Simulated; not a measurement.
# CH3Cl, a composed functional: a self-consistent calculation at fixed positions

Program: an electronic-structure code (development build), plane waves with its own PAW datasets. The system is an isolated atom, molecule or cluster in a periodic box.

## Input

Lengths are in Å, energies in eV and positions fractional. Keys for the starting density, mixing and convergence are left out.

```yaml
crystal:
  lattice:
    - [10.436771, 0.0, 0.0]
    - [0.0, 10.612085, 0.0]
    - [0.0, 0.0, 10.914519]
  atoms:
    - { symbol: C, position: [0.51098548, 0.493338148, 0.521646427] }
    - { symbol: H, position: [0.415240162, 0.469085765, 0.521470107] }
    - { symbol: Cl, position: [0.584759838, 0.408380294, 0.397064352] }
    - { symbol: H, position: [0.523632032, 0.591619706, 0.506240929] }
    - { symbol: H, position: [0.556918125, 0.468258098, 0.602935648] }
kpoints:
  mp_grid: { grid: [1, 1, 1], shift: [0.0, 0.0, 0.0] }
magnetization:
  spin_polarized: false
scf:
  occupations: { method: fixed }
  lower_state_search: "off"
hamiltonian:
  pseudopotentials: { kind: paw }
  xc: { exchange: { b88: 0.32, slater: 0.68 }, correlation: pbe }
basis:
  ecutwfc: 420
```

## Result

- Free energy: -1332.9207 eV per cell, -266.5841 eV per atom (its zero depends on the PAW datasets)
- Valence electrons: 14
- k-points at the start of the run: 1
- Spin: not polarised

Electrons near each atom are the smooth valence density's integral over a sphere (radii in Å: C 1.06, H 0.66, Cl 1.28). The spheres may overlap, only waves up to 11 Å⁻¹ are summed, and the values aren't ionic charges.

| Atom | Electrons |
|---|---|
| C 1 | 4.59 |
| H 2 | 0.94 |
| Cl 3 | 6.30 |
| H 4 | 0.89 |
| H 5 | 0.92 |

Long-wave Fourier components of the smooth valence density, as its integral over the cell times exp(-iG·r), in electrons:

| h k l | d, Å | Re | Im |
|---|---|---|---|
| 0 0 1 | 10.915 | -11.8 | -2.87 |
| 0 1 0 | 10.612 | -12.0 | -3.70 |
| 1 0 0 | 10.437 | -12.2 | 3.67 |
| 0 1 1 | 7.609 | 8.24 | 4.86 |
| 0 1 -1 | 7.609 | 12.1 | 0.69 |
| 1 0 1 | 7.543 | 12.1 | -0.60 |
| 1 0 -1 | 7.543 | 8.51 | -4.98 |
| 1 1 0 | 7.441 | 12.2 | 0.04 |
| 1 -1 0 | 7.441 | 8.86 | -5.91 |
| 1 1 1 | 6.148 | -10.0 | -2.51 |
| 1 1 -1 | 6.148 | -10.4 | 2.50 |
| 1 -1 1 | 6.148 | -10.7 | 3.83 |
| 1 -1 -1 | 6.148 | -4.75 | 5.03 |
| 0 0 2 | 5.457 | 6.71 | 3.52 |

This state isn't known to be the ground state.
